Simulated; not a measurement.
# ErBTi3, a composed functional: a self-consistent calculation at fixed positions

Program: an electronic-structure code (development build), plane waves with its own PAW datasets. The cell is a known structure type with other elements put in, at an estimated volume. It was generated, and needn't be a real material.

## Input

Lengths are in Å, energies in eV and positions fractional. Keys for the starting density, mixing and convergence are left out.

```yaml
crystal:
  lattice:
    - [4.109972, 0.0, 0.0]
    - [0.0, 4.109972, 0.0]
    - [0.0, 0.0, 4.109972]
  atoms:
    - { symbol: Er, position: [0.0, 0.0, 0.0], spin: 2.1 }
    - { symbol: B, position: [0.5, 0.5, 0.5] }
    - { symbol: Ti, position: [0.0, 0.5, 0.5], spin: 0.7 }
    - { symbol: Ti, position: [0.5, 0.0, 0.5], spin: 0.7 }
    - { symbol: Ti, position: [0.5, 0.5, 0.0], spin: 0.7 }
  symmetry: { detect: false, time_reversal: true }
kpoints:
  mp_grid: { grid: [3, 3, 3], shift: [0, 0, 0] }
magnetization:
  spin_polarized: true
scf:
  occupations: { method: fermi_dirac }
hamiltonian:
  pseudopotentials: { kind: paw }
  xc: { exchange: pbesol, correlation: pbesol, exx: { coeff: 0.119 } }
basis:
  ecutwfc: 420
```

## Result

The hybrid ran on the mesh above. Its free energy and density were then corrected to a 5×5×5 mesh, by adding the change that a PBEsol run showed between the two meshes.

- Free energy: -19570.2126 eV per cell, -3914.0425 eV per atom (its zero depends on the PAW datasets)
- Valence electrons: 61
- k-points at the start of the run: 14
- Spin: collinear
- Total spin moment of the cell: about 6.0 μB

Electrons near each atom are the smooth valence density's integral over a sphere (radii in Å: Er 1.40, B 1.15, Ti 1.40). The spheres may overlap, only waves up to 11 Å⁻¹ are summed, and the values aren't ionic charges. The spin moments are the program's own, from other spheres that don't overlap.

| Atom | Electrons | Spin moment, μB |
|---|---|---|
| Er 1 | 20.31 | 3.22 |
| B 2 | 3.57 | 0.13 |
| Ti 3 | 11.48 | 0.33 |
| Ti 4 | 11.48 | 0.33 |
| Ti 5 | 11.48 | 0.33 |

Long-wave Fourier components of the smooth valence density, as its integral over the cell times exp(-iG·r), in electrons:

| h k l | d, Å | Re | Im |
|---|---|---|---|
| 0 0 1 | 4.110 | 5.99 | 0.00 |
| 0 1 0 | 4.110 | 5.99 | 0.00 |
| 1 0 0 | 4.110 | 5.99 | 0.00 |
| 0 1 1 | 2.906 | 8.44 | 0.00 |
| 0 1 -1 | 2.906 | 8.44 | 0.00 |
| 1 0 1 | 2.906 | 8.44 | 0.00 |
| 1 0 -1 | 2.906 | 8.44 | 0.00 |
| 1 1 0 | 2.906 | 8.44 | 0.00 |
| 1 -1 0 | 2.906 | 8.44 | 0.00 |
| 1 1 1 | 2.373 | 28.5 | 0.00 |
| 1 1 -1 | 2.373 | 28.5 | 0.00 |
| 1 -1 1 | 2.373 | 28.5 | 0.00 |
| 1 -1 -1 | 2.373 | 28.5 | 0.00 |
| 0 0 2 | 2.055 | 25.9 | 0.00 |

This state isn't known to be the ground state. An open f shell has many self-consistent states, and a run often ends in a higher one.
